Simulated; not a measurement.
# In3La, PBE: a self-consistent calculation at fixed positions

Program: an electronic-structure code (development build), plane waves with its own PAW datasets. The cell is a known structure type with other elements put in, at an estimated volume. It was generated, and needn't be a real material.

## Input

Lengths are in Å, energies in eV and positions fractional. Keys for the starting density, mixing and convergence are left out.

```yaml
crystal:
  lattice:
    - [4.745682, 0.0, 0.0]
    - [0.0, 4.745682, 0.0]
    - [0.0, 0.0, 4.745682]
  atoms:
    - { symbol: In, position: [0.0, 0.5, 0.5] }
    - { symbol: In, position: [0.5, 0.0, 0.5] }
    - { symbol: In, position: [0.5, 0.5, 0.0] }
    - { symbol: La, position: [0.0, 0.0, 0.0] }
kpoints:
  mp_grid: { grid: [4, 4, 4], shift: [0.0, 0.0, 0.0] }
magnetization:
  spin_polarized: false
scf:
  occupations: { method: fermi_dirac }
  lower_state_search: "off"
hamiltonian:
  pseudopotentials: { kind: paw }
  xc: pbe
basis:
  ecutwfc: 420
```

## Result

- Free energy: -23045.6461 eV per cell, -5761.4115 eV per atom (its zero depends on the PAW datasets)
- Energy extrapolated to zero smearing: -23045.6093 eV per cell
- Valence electrons: 50
- k-points at the start of the run: 10
- Spin: not polarised

Electrons near each atom are the smooth valence density's integral over a sphere (radii in Å: In 1.40, La 1.40). The spheres may overlap, only waves up to 11 Å⁻¹ are summed, and the values aren't ionic charges.

| Atom | Electrons |
|---|---|
| In 1 | 11.45 |
| In 2 | 11.45 |
| In 3 | 11.45 |
| La 4 | 8.26 |

Long-wave Fourier components of the smooth valence density, as its integral over the cell times exp(-iG·r), in electrons:

| h k l | d, Å | Re | Im |
|---|---|---|---|
| 0 0 1 | 4.746 | -3.13 | 0.00 |
| 0 1 0 | 4.746 | -3.13 | 0.00 |
| 1 0 0 | 4.746 | -3.13 | 0.00 |
| 0 1 1 | 3.356 | -3.60 | 0.00 |
| 0 1 -1 | 3.356 | -3.60 | 0.00 |
| 1 0 1 | 3.356 | -3.60 | 0.00 |
| 1 0 -1 | 3.356 | -3.60 | 0.00 |
| 1 1 0 | 3.356 | -3.60 | 0.00 |
| 1 -1 0 | 3.356 | -3.60 | 0.00 |
| 1 1 1 | 2.740 | 24.0 | 0.00 |
| 1 1 -1 | 2.740 | 24.0 | 0.00 |
| 1 -1 1 | 2.740 | 24.0 | 0.00 |
| 1 -1 -1 | 2.740 | 24.0 | 0.00 |
| 0 0 2 | 2.373 | 20.1 | 0.00 |

This state isn't known to be the ground state.
